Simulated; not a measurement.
# C4K2B4, PBE: a self-consistent calculation at fixed positions

Program: an electronic-structure code (development build), plane waves with its own PAW datasets. The cell is a slab in vacuum. It was generated, and needn't be a real material.

## Input

Lengths are in Å, energies in eV and positions fractional. Keys for the starting density, mixing and convergence are left out.

```yaml
crystal:
  lattice:
    - [5.624984, 0.0, 0.0]
    - [-0.218181, -5.739934, 0.0]
    - [0.0, 0.0, 19.17436225]
  atoms:
    - { symbol: C, position: [0.657073, 0.157735, 0.44668884] }
    - { symbol: C, position: [0.178241, 0.32174, 0.44903548] }
    - { symbol: C, position: [0.376729, 0.821473, 0.4456426] }
    - { symbol: C, position: [0.850799, 0.629824, 0.44338602] }
    - { symbol: K, position: [0.987074, 0.000114, 0.55669973] }
    - { symbol: K, position: [0.513682, 0.496275, 0.55497306] }
    - { symbol: B, position: [0.864048, 0.345488, 0.44330027] }
    - { symbol: B, position: [0.365802, 0.111384, 0.44557536] }
    - { symbol: B, position: [0.130885, 0.618553, 0.45194843] }
    - { symbol: B, position: [0.614165, 0.84351, 0.44885412] }
kpoints:
  mp_grid: { grid: [3, 3, 1], shift: [0.5, 0.5, 0.0] }
magnetization:
  spin_polarized: false
scf:
  occupations: { method: fermi_dirac }
  lower_state_search: "off"
hamiltonian:
  pseudopotentials: { kind: paw }
  xc: pbe
efield:
  axis: 3
  dipole_correction: true
  amplitude: 0.289
basis:
  ecutwfc: 420
```

## Result

- Free energy: -4695.8631 eV per cell, -469.5863 eV per atom (its zero depends on the PAW datasets)
- Energy extrapolated to zero smearing: -4695.7572 eV per cell
- Valence electrons: 46
- k-points at the start of the run: 5
- Spin: not polarised

Electrons near each atom are the smooth valence density's integral over a sphere (radii in Å: C 1.06, K 1.40, B 1.15). The spheres may overlap, only waves up to 11 Å⁻¹ are summed, and the values aren't ionic charges.

| Atom | Electrons |
|---|---|
| C 1 | 3.91 |
| C 2 | 3.79 |
| C 3 | 4.20 |
| C 4 | 3.87 |
| K 5 | 7.85 |
| K 6 | 7.88 |
| B 7 | 3.29 |
| B 8 | 3.26 |
| B 9 | 3.12 |
| B 10 | 3.53 |

Long-wave Fourier components of the smooth valence density, as its integral over the cell times exp(-iG·r), in electrons:

| h k l | d, Å | Re | Im |
|---|---|---|---|
| 0 0 1 | 19.174 | -42.6 | -3.28 |
| 0 0 2 | 9.587 | 33.4 | 5.98 |
| 0 0 3 | 6.391 | -20.9 | -7.53 |
| 0 1 0 | 5.740 | -0.46 | -0.45 |
| 1 0 0 | 5.621 | -1.08 | 1.19 |
| 0 1 1 | 5.499 | 0.42 | 0.62 |
| 0 1 -1 | 5.499 | 0.48 | 0.21 |
| 1 0 1 | 5.394 | 0.77 | -0.63 |
| 1 0 -1 | 5.394 | 1.30 | -1.48 |
| 0 1 2 | 4.925 | -0.37 | -0.67 |
| 0 1 -2 | 4.925 | -0.48 | 0.01 |
| 1 0 2 | 4.849 | -0.39 | -0.05 |
| 1 0 -2 | 4.849 | -1.41 | 1.45 |
| 0 0 4 | 4.794 | 7.71 | 7.70 |

This state isn't known to be the ground state.
